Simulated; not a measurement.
# F4Se6, PBE: a self-consistent calculation at fixed positions

Program: an electronic-structure code (development build), plane waves with its own PAW datasets. The cell is a known structure type with other elements put in, at an estimated volume. It was generated, and needn't be a real material.

## Input

Lengths are in Å, energies in eV and positions fractional. Keys for the starting density, mixing and convergence are left out.

```yaml
crystal:
  lattice:
    - [0.0, 3.491836, 0.0]
    - [6.258156, -1.745918, 0.0]
    - [0.75961, 0.0, -8.682379]
  atoms:
    - { symbol: F, position: [0.205, 0.41, 0.855] }
    - { symbol: F, position: [0.795, 0.59, 0.145] }
    - { symbol: F, position: [0.615, 0.23, 0.555] }
    - { symbol: F, position: [0.385, 0.77, 0.445] }
    - { symbol: Se, position: [0.032, 0.064, 0.718] }
    - { symbol: Se, position: [0.968, 0.936, 0.282] }
    - { symbol: Se, position: [0.78, 0.56, 0.663] }
    - { symbol: Se, position: [0.22, 0.44, 0.337] }
    - { symbol: Se, position: [0.375, 0.75, 0.966] }
    - { symbol: Se, position: [0.625, 0.25, 0.034] }
kpoints:
  mp_grid: { grid: [5, 3, 2], shift: [0.5, 0.5, 0.0] }
magnetization:
  spin_polarized: false
scf:
  occupations: { method: fermi_dirac }
  lower_state_search: "off"
hamiltonian:
  pseudopotentials: { kind: paw }
  xc: pbe
basis:
  ecutwfc: 420
```

## Result

- Free energy: -36033.5089 eV per cell, -3603.3509 eV per atom (its zero depends on the PAW datasets)
- Energy extrapolated to zero smearing: -36033.3312 eV per cell
- Valence electrons: 124
- k-points at the start of the run: 16
- Spin: not polarised

Electrons near each atom are the smooth valence density's integral over a sphere (radii in Å: F 0.96, Se 1.40). The spheres may overlap, only waves up to 11 Å⁻¹ are summed, and the values aren't ionic charges.

| Atom | Electrons |
|---|---|
| F 1 | 6.58 |
| F 2 | 6.58 |
| F 3 | 6.55 |
| F 4 | 6.55 |
| Se 5 | 14.41 |
| Se 6 | 14.41 |
| Se 7 | 14.40 |
| Se 8 | 14.40 |
| Se 9 | 14.44 |
| Se 10 | 14.44 |

Long-wave Fourier components of the smooth valence density, as its integral over the cell times exp(-iG·r), in electrons:

| h k l | d, Å | Re | Im |
|---|---|---|---|
| 0 0 1 | 8.682 | 3.28 | 0.00 |
| 0 1 0 | 6.234 | -9.63 | 0.00 |
| 0 1 1 | 5.287 | 5.83 | 0.00 |
| 0 1 -1 | 4.867 | -5.63 | 0.00 |
| 0 0 2 | 4.341 | -5.61 | 0.00 |
| 0 1 2 | 3.718 | -13.5 | 0.00 |
| 0 1 -2 | 3.425 | 0.62 | 0.00 |
| 1 0 0 | 3.362 | 5.16 | 0.00 |
| 1 -1 0 | 3.362 | 5.16 | 0.00 |
| 1 0 1 | 3.161 | -17.0 | 0.00 |
| 1 -1 -1 | 3.161 | -17.0 | 0.00 |
| 0 2 0 | 3.117 | 3.33 | 0.00 |
| 1 0 -1 | 3.111 | -6.97 | 0.00 |
| 1 -1 1 | 3.111 | -6.97 | 0.00 |

This state isn't known to be the ground state.
